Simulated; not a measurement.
# Ba8Zn8S8O8, a composed functional: a self-consistent calculation at fixed positions

Program: an electronic-structure code (development build), plane waves with its own PAW datasets. The cell is disordered. It was generated, and needn't be a real material.

## Input

Lengths are in Å, energies in eV and positions fractional. Keys for the starting density, mixing and convergence are left out.

```yaml
crystal:
  lattice:
    - [7.553798, -0.680993, 0.413328]
    - [-0.893428, 8.157875, 0.021112]
    - [1.240724, -1.3162, 10.830514]
  atoms:
    - { symbol: Ba, position: [0.641492, 0.606384, 0.887213] }
    - { symbol: Ba, position: [0.689807, 0.003468, 0.755967] }
    - { symbol: Ba, position: [0.200692, 0.331124, 0.852884] }
    - { symbol: Ba, position: [0.803807, 0.171959, 0.075145] }
    - { symbol: Ba, position: [0.497332, 0.476361, 0.201546] }
    - { symbol: Ba, position: [0.324365, 0.834063, 0.385938] }
    - { symbol: Ba, position: [0.990053, 0.630507, 0.087761] }
    - { symbol: Ba, position: [0.592775, 0.598057, 0.522685] }
    - { symbol: Zn, position: [0.026465, 0.456619, 0.494924] }
    - { symbol: Zn, position: [0.907587, 0.063973, 0.446782] }
    - { symbol: Zn, position: [0.303881, 0.772008, 0.882537] }
    - { symbol: Zn, position: [0.308425, 0.877712, 0.674221] }
    - { symbol: Zn, position: [0.472036, 0.882084, 0.065131] }
    - { symbol: Zn, position: [0.570347, 0.311938, 0.685924] }
    - { symbol: Zn, position: [0.958252, 0.83105, 0.559471] }
    - { symbol: Zn, position: [0.18096, 0.059808, 0.033228] }
    - { symbol: S, position: [0.951313, 0.965847, 0.227305] }
    - { symbol: S, position: [0.979777, 0.280126, 0.3042] }
    - { symbol: S, position: [0.141139, 0.598996, 0.710229] }
    - { symbol: S, position: [0.516959, 0.160301, 0.29967] }
    - { symbol: S, position: [0.206178, 0.12619, 0.301702] }
    - { symbol: S, position: [0.658887, 0.21553, 0.472306] }
    - { symbol: S, position: [0.922522, 0.330558, 0.689267] }
    - { symbol: S, position: [0.518805, 0.248959, 0.94506] }
    - { symbol: O, position: [0.977291, 0.951019, 0.905955] }
    - { symbol: O, position: [0.95224, 0.757381, 0.743707] }
    - { symbol: O, position: [0.212156, 0.912529, 0.177947] }
    - { symbol: O, position: [0.88433, 0.772523, 0.371119] }
    - { symbol: O, position: [0.891233, 0.547772, 0.330349] }
    - { symbol: O, position: [0.851469, 0.551713, 0.657861] }
    - { symbol: O, position: [0.428592, 0.140389, 0.116975] }
    - { symbol: O, position: [0.145591, 0.380784, 0.149814] }
kpoints:
  mp_grid: { grid: [3, 3, 2], shift: [0.0, 0.5, 0.5] }
magnetization:
  spin_polarized: false
scf:
  occupations: { method: cold, width: 0.2157 }
  lower_state_search: "off"
hamiltonian:
  pseudopotentials: { kind: paw }
  xc: { exchange: { b88: 0.56, rpw86: 0.44 }, correlation: pbe }
basis:
  ecutwfc: 420
```

## Result

- Free energy: -86433.0191 eV per cell, -2701.0318 eV per atom (its zero depends on the PAW datasets)
- Energy extrapolated to zero smearing: -86433.0128 eV per cell
- Valence electrons: 272
- k-points at the start of the run: 9
- Spin: not polarised

Electrons near each atom are the smooth valence density's integral over a sphere (radii in Å: Ba 1.40, Zn 1.40, S 1.32, O 0.95). The spheres may overlap, only waves up to 11 Å⁻¹ are summed, and the values aren't ionic charges.

| Atom | Electrons |
|---|---|
| Ba 1 | 7.47 |
| Ba 2 | 7.45 |
| Ba 3 | 7.45 |
| Ba 4 | 7.50 |
| Ba 5 | 7.41 |
| Ba 6 | 7.42 |
| Ba 7 | 7.41 |
| Ba 8 | 7.42 |
| Zn 9 | 11.20 |
| Zn 10 | 11.38 |
| Zn 11 | 11.29 |
| Zn 12 | 11.23 |
| Zn 13 | 11.30 |
| Zn 14 | 11.29 |
| Zn 15 | 11.26 |
| Zn 16 | 11.18 |
| S 17 | 5.44 |
| S 18 | 5.34 |
| S 19 | 5.33 |
| S 20 | 5.44 |
| S 21 | 5.46 |
| S 22 | 5.35 |
| S 23 | 5.37 |
| S 24 | 5.36 |
| O 25 | 5.41 |
| O 26 | 5.45 |
| O 27 | 5.61 |
| O 28 | 5.44 |
| O 29 | 5.41 |
| O 30 | 5.52 |
| O 31 | 5.58 |
| O 32 | 5.50 |

Long-wave Fourier components of the smooth valence density, as the integral over the cell of the density times exp(-iG·r), in electrons:

| h k l | d, Å | Re | Im |
|---|---|---|---|
| 0 0 1 | 10.756 | -0.65 | 2.67 |
| 0 1 0 | 8.007 | 19.6 | 8.37 |
| 1 0 0 | 7.356 | 23.1 | -6.67 |
| 0 1 -1 | 6.745 | 35.4 | 8.06 |
| 1 0 1 | 6.567 | -33.8 | -38.0 |
| 0 1 1 | 6.143 | 0.27 | -18.0 |
| 1 -1 0 | 5.975 | -16.6 | -28.6 |
| 1 -1 1 | 5.730 | 7.54 | -8.18 |
| 1 0 -1 | 5.674 | -20.1 | -21.6 |
| 0 0 2 | 5.378 | 3.84 | -13.6 |
| 1 1 0 | 4.991 | 10.5 | -6.72 |
| 1 -1 -1 | 4.831 | -1.63 | 13.0 |
| 1 0 2 | 4.704 | 6.51 | 11.2 |
| 0 1 -2 | 4.681 | 15.7 | 4.48 |

This state isn't known to be the ground state.
